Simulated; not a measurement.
# Pr2Cu2Cr6, PBE: a self-consistent calculation at fixed positions

Program: an electronic-structure code (development build), plane waves with its own PAW datasets. The cell is a known structure type with other elements put in, at an estimated volume. It was generated, and needn't be a real material.

## Input

Lengths are in Å, energies in eV and positions fractional. Keys for the starting density, mixing and convergence are left out.

```yaml
crystal:
  lattice:
    - [1.95029282, 5.85087945, -4.85997823]
    - [3.90058663, 0.0, 0.0]
    - [-1.95029282, 1.95029381, 4.85997823]
  atoms:
    - { symbol: Pr, position: [0.4257, 0.1486, 0.7229] }
    - { symbol: Pr, position: [0.9257, 0.1486, 0.2229] }
    - { symbol: Cu, position: [0.24096, 0.51808, 0.27712] }
    - { symbol: Cu, position: [0.74096, 0.51808, 0.77712] }
    - { symbol: Cr, position: [0.05079, 0.39842, 0.84763] }
    - { symbol: Cr, position: [0.55079, 0.39842, 0.34763] }
    - { symbol: Cr, position: [0.30079, 0.89842, 0.09763] }
    - { symbol: Cr, position: [0.80079, 0.89842, 0.59763] }
    - { symbol: Cr, position: [0.1278, 0.7444, 0.6166] }
    - { symbol: Cr, position: [0.6278, 0.7444, 0.1166] }
kpoints:
  mp_grid: { grid: [3, 5, 4], shift: [0.5, 0.5, 0.5] }
magnetization:
  spin_polarized: true
scf:
  occupations: { method: cold, width: 0.0269 }
hamiltonian:
  pseudopotentials: { kind: paw }
  xc: pbe
basis:
  ecutwfc: 420
```

## Result

- Free energy: -47379.4881 eV per cell, -4737.9488 eV per atom (its zero depends on the PAW datasets)
- Energy extrapolated to zero smearing: -47379.4876 eV per cell
- Valence electrons: 148
- k-points at the start of the run: 30
- Spin: collinear
- Total spin moment of the cell: about 8.3 μB

Electrons near each atom are the smooth valence density's integral over a sphere (radii in Å: Pr 1.40, Cu 1.40, Cr 1.40). The spheres may overlap, only waves up to 11 Å⁻¹ are summed, and the values aren't ionic charges. The spin moments are the program's own, from other spheres that don't overlap.

| Atom | Electrons | Spin moment, μB |
|---|---|---|
| Pr 1 | 10.67 | 1.80 |
| Pr 2 | 10.67 | 1.80 |
| Cu 3 | 19.50 | 0.09 |
| Cu 4 | 19.50 | 0.09 |
| Cr 5 | 13.73 | 1.47 |
| Cr 6 | 13.73 | 1.47 |
| Cr 7 | 13.73 | 1.47 |
| Cr 8 | 13.73 | 1.47 |
| Cr 9 | 13.86 | -1.20 |
| Cr 10 | 13.86 | -1.20 |

Long-wave Fourier components of the smooth valence density, as its integral over the cell times exp(-iG·r), in electrons:

| h k l | d, Å | Re | Im |
|---|---|---|---|
| 1 0 -1 | 4.860 | 17.8 | -18.6 |
| 1 0 1 | 3.620 | -23.4 | 13.2 |
| 0 1 0 | 3.620 | -23.4 | 13.2 |
| 1 1 -1 | 3.620 | -23.4 | -13.2 |
| 2 0 0 | 3.620 | -23.4 | -13.2 |
| 1 -1 1 | 2.758 | 20.0 | 0.00 |
| 2 1 0 | 2.758 | 20.0 | 0.00 |
| 0 0 2 | 2.492 | -30.9 | -10.2 |
| 1 -1 -1 | 2.492 | -30.9 | 10.2 |
| 2 1 -2 | 2.492 | -30.9 | 10.2 |
| 3 0 -1 | 2.492 | -30.9 | 10.2 |
| 2 0 -2 | 2.430 | 6.03 | -12.5 |
| 0 1 -2 | 2.399 | -1.98 | 44.2 |
| 1 1 1 | 2.399 | -1.98 | -44.2 |

This state isn't known to be the ground state. An open f shell has many self-consistent states, and a run often ends in a higher one.
